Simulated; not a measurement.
# LiMg15O16, PBEsol +U: a self-consistent calculation at fixed positions

Program: an electronic-structure code (development build), plane waves with its own PAW datasets. The cell is a crystal's, with a point defect. It was generated, and needn't be a real material.

## Input

Lengths are in Å, energies in eV and positions fractional. Keys for the starting density, mixing and convergence are left out.

```yaml
crystal:
  lattice:
    - [-4.20848117, 4.20848117, 4.20848117]
    - [4.20848117, -4.20848117, 4.20848117]
    - [4.20848117, 4.20848117, -4.20848117]
  atoms:
    - { symbol: Li, position: [0.0, 0.985769133, 0.985769133] }
    - { symbol: Mg, position: [0.0, 0.25, 0.75] }
    - { symbol: Mg, position: [0.0, 0.514230867, 0.514230867] }
    - { symbol: Mg, position: [0.0, 0.75, 0.25] }
    - { symbol: Mg, position: [0.25, 0.0, 0.75] }
    - { symbol: Mg, position: [0.264211274, 0.249253497, 0.513464772] }
    - { symbol: Mg, position: [0.264211274, 0.513464772, 0.249253497] }
    - { symbol: Mg, position: [0.25, 0.75, 0.0] }
    - { symbol: Mg, position: [0.5, 0.0, 0.5] }
    - { symbol: Mg, position: [0.5, 0.25, 0.25] }
    - { symbol: Mg, position: [0.5, 0.5, 0.0] }
    - { symbol: Mg, position: [0.5, 0.75, 0.75] }
    - { symbol: Mg, position: [0.735788726, 0.985042223, 0.249253497] }
    - { symbol: Mg, position: [0.735788726, 0.249253497, 0.985042223] }
    - { symbol: Mg, position: [0.75, 0.5, 0.75] }
    - { symbol: Mg, position: [0.75, 0.75, 0.5] }
    - { symbol: O, position: [0.5, 0.5, 0.5] }
    - { symbol: O, position: [0.5, 0.75, 0.25] }
    - { symbol: O, position: [0.5, 0.0, 0.0] }
    - { symbol: O, position: [0.5, 0.25, 0.75] }
    - { symbol: O, position: [0.75, 0.5, 0.25] }
    - { symbol: O, position: [0.736867776, 0.736867776, 0.0] }
    - { symbol: O, position: [0.736867776, 0.0, 0.736867776] }
    - { symbol: O, position: [0.75, 0.25, 0.5] }
    - { symbol: O, position: [0.0, 0.5, 0.0] }
    - { symbol: O, position: [0.0, 0.736867776, 0.736867776] }
    - { symbol: O, position: [0.0, 0.0, 0.5] }
    - { symbol: O, position: [0.0, 0.263132224, 0.263132224], spin: 1.0 }
    - { symbol: O, position: [0.25, 0.5, 0.75] }
    - { symbol: O, position: [0.25, 0.75, 0.5] }
    - { symbol: O, position: [0.263132224, 0.0, 0.263132224] }
    - { symbol: O, position: [0.263132224, 0.263132224, 0.0] }
kpoints:
  mp_grid: { grid: [3, 3, 3], shift: [0.0, 0.0, 0.0] }
magnetization:
  spin_polarized: true
scf:
  occupations: { method: fermi_dirac, width: 0.031 }
hamiltonian:
  pseudopotentials: { kind: paw }
  xc: pbesol
  hubbard:
    projectors: all-electron-ortho-atomic
    sites: [{ species: O, l: p, u_eff: 6.63 }]
basis:
  ecutwfc: 420
```

## Result

- Free energy: -37878.4459 eV per cell, -1183.7014 eV per atom (its zero depends on the PAW datasets)
- Energy extrapolated to zero smearing: -37878.4459 eV per cell
- Valence electrons: 249
- k-points at the start of the run: 6
- Spin: collinear

Electrons near each atom are the smooth valence density's integral over a sphere (radii in Å: Li 1.40, Mg 1.40, O 0.95). The spheres may overlap, only waves up to 11 Å⁻¹ are summed, and the values aren't ionic charges. The spin moments are the program's own, from other spheres that don't overlap.

| Atom | Electrons | Spin moment, μB |
|---|---|---|
| Li 1 | 3.08 | 0.00 |
| Mg 2 | 9.70 | 0.00 |
| Mg 3 | 9.98 | 0.00 |
| Mg 4 | 9.70 | 0.00 |
| Mg 5 | 9.70 | 0.00 |
| Mg 6 | 9.74 | 0.00 |
| Mg 7 | 9.74 | 0.00 |
| Mg 8 | 9.70 | 0.00 |
| Mg 9 | 9.96 | 0.00 |
| Mg 10 | 9.70 | 0.00 |
| Mg 11 | 9.96 | 0.00 |
| Mg 12 | 9.70 | 0.00 |
| Mg 13 | 9.74 | 0.00 |
| Mg 14 | 9.74 | 0.00 |
| Mg 15 | 9.70 | 0.00 |
| Mg 16 | 9.70 | 0.00 |
| O 17 | 5.85 | 0.00 |
| O 18 | 5.89 | 0.00 |
| O 19 | 5.85 | 0.00 |
| O 20 | 5.89 | 0.00 |
| O 21 | 5.85 | 0.01 |
| O 22 | 5.84 | 0.01 |
| O 23 | 5.84 | 0.01 |
| O 24 | 5.85 | 0.01 |
| O 25 | 5.85 | 0.00 |
| O 26 | 5.87 | 0.00 |
| O 27 | 5.85 | 0.00 |
| O 28 | 5.50 | 0.80 |
| O 29 | 5.85 | 0.01 |
| O 30 | 5.85 | 0.01 |
| O 31 | 5.84 | 0.01 |
| O 32 | 5.84 | 0.01 |

Long-wave Fourier components of the smooth valence density, as its integral over the cell times exp(-iG·r), in electrons:

| h k l | d, Å | Re | Im |
|---|---|---|---|
| 0 0 1 | 5.952 | -8.07 | 2.87 |
| 0 1 0 | 5.952 | -8.07 | 2.87 |
| 0 1 -1 | 5.952 | -11.6 | 0.00 |
| 1 0 0 | 5.952 | -11.6 | 0.00 |
| 1 0 -1 | 5.952 | -8.07 | -2.87 |
| 1 -1 0 | 5.952 | -8.07 | -2.87 |
| 1 1 -1 | 4.208 | -5.76 | 0.00 |
| 1 -1 1 | 4.208 | -5.76 | 0.00 |
| 1 -1 -1 | 4.208 | -5.45 | 1.37 |
| 0 1 1 | 3.436 | -4.28 | -0.99 |
| 0 1 -2 | 3.436 | -7.10 | -2.32 |
| 0 2 -1 | 3.436 | -7.10 | 2.32 |
| 1 0 1 | 3.436 | -7.10 | 2.32 |
| 1 0 -2 | 3.436 | -4.28 | 0.99 |

This state isn't known to be the ground state.
